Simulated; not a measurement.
# Ru2AlNb, PBE: a self-consistent calculation at fixed positions

Program: an electronic-structure code (development build), plane waves with its own PAW datasets. The cell matches entry 1523383 of the Crystallography Open Database, at 0.975 times its volume per atom.

## Input

Lengths are in Å, energies in eV and positions fractional. Keys for the starting density, mixing and convergence are left out.

```yaml
crystal:
  lattice:
    - [0.0, 3.041743, 3.041743]
    - [3.041743, 0.0, 3.041743]
    - [3.041743, 3.041743, 0.0]
  atoms:
    - { symbol: Ru, position: [0.25, 0.25, 0.25] }
    - { symbol: Ru, position: [0.75, 0.75, 0.75] }
    - { symbol: Al, position: [0.0, 0.0, 0.0] }
    - { symbol: Nb, position: [0.5, 0.5, 0.5] }
kpoints:
  mp_grid: { grid: [5, 5, 5], shift: [0.0, 0.0, 0.0] }
magnetization:
  spin_polarized: false
scf:
  occupations: { method: fermi_dirac }
  lower_state_search: "off"
hamiltonian:
  pseudopotentials: { kind: paw }
  xc: pbe
basis:
  ecutwfc: 420
```

## Result

- Free energy: -16849.6459 eV per cell, -4212.4115 eV per atom (its zero depends on the PAW datasets)
- Energy extrapolated to zero smearing: -16849.6390 eV per cell
- Valence electrons: 48
- k-points at the start of the run: 10
- Spin: not polarised

Electrons near each atom are the smooth valence density's integral over a sphere (radii in Å: Ru 1.40, Al 1.40, Nb 1.40). The spheres may overlap, only waves up to 11 Å⁻¹ are summed, and the values aren't ionic charges.

| Atom | Electrons |
|---|---|
| Ru 1 | 15.48 |
| Ru 2 | 15.48 |
| Al 3 | 2.64 |
| Nb 4 | 11.68 |

Long-wave Fourier components of the smooth valence density, as its integral over the cell times exp(-iG·r), in electrons:

| h k l | d, Å | Re | Im |
|---|---|---|---|
| 0 0 1 | 3.512 | -7.00 | 0.00 |
| 0 1 0 | 3.512 | -7.00 | 0.00 |
| 1 0 0 | 3.512 | -7.00 | 0.00 |
| 1 1 1 | 3.512 | -7.00 | 0.00 |
| 0 1 1 | 3.042 | -12.2 | 0.00 |
| 1 0 1 | 3.042 | -12.2 | 0.00 |
| 1 1 0 | 3.042 | -12.2 | 0.00 |
| 0 1 -1 | 2.151 | 17.0 | 0.00 |
| 1 0 -1 | 2.151 | 17.0 | 0.00 |
| 1 1 2 | 2.151 | 17.0 | 0.00 |
| 1 2 1 | 2.151 | 17.0 | 0.00 |
| 1 -1 0 | 2.151 | 17.0 | 0.00 |
| 2 1 1 | 2.151 | 17.0 | 0.00 |
| 0 1 2 | 1.834 | -3.23 | 0.00 |

This state isn't known to be the ground state.
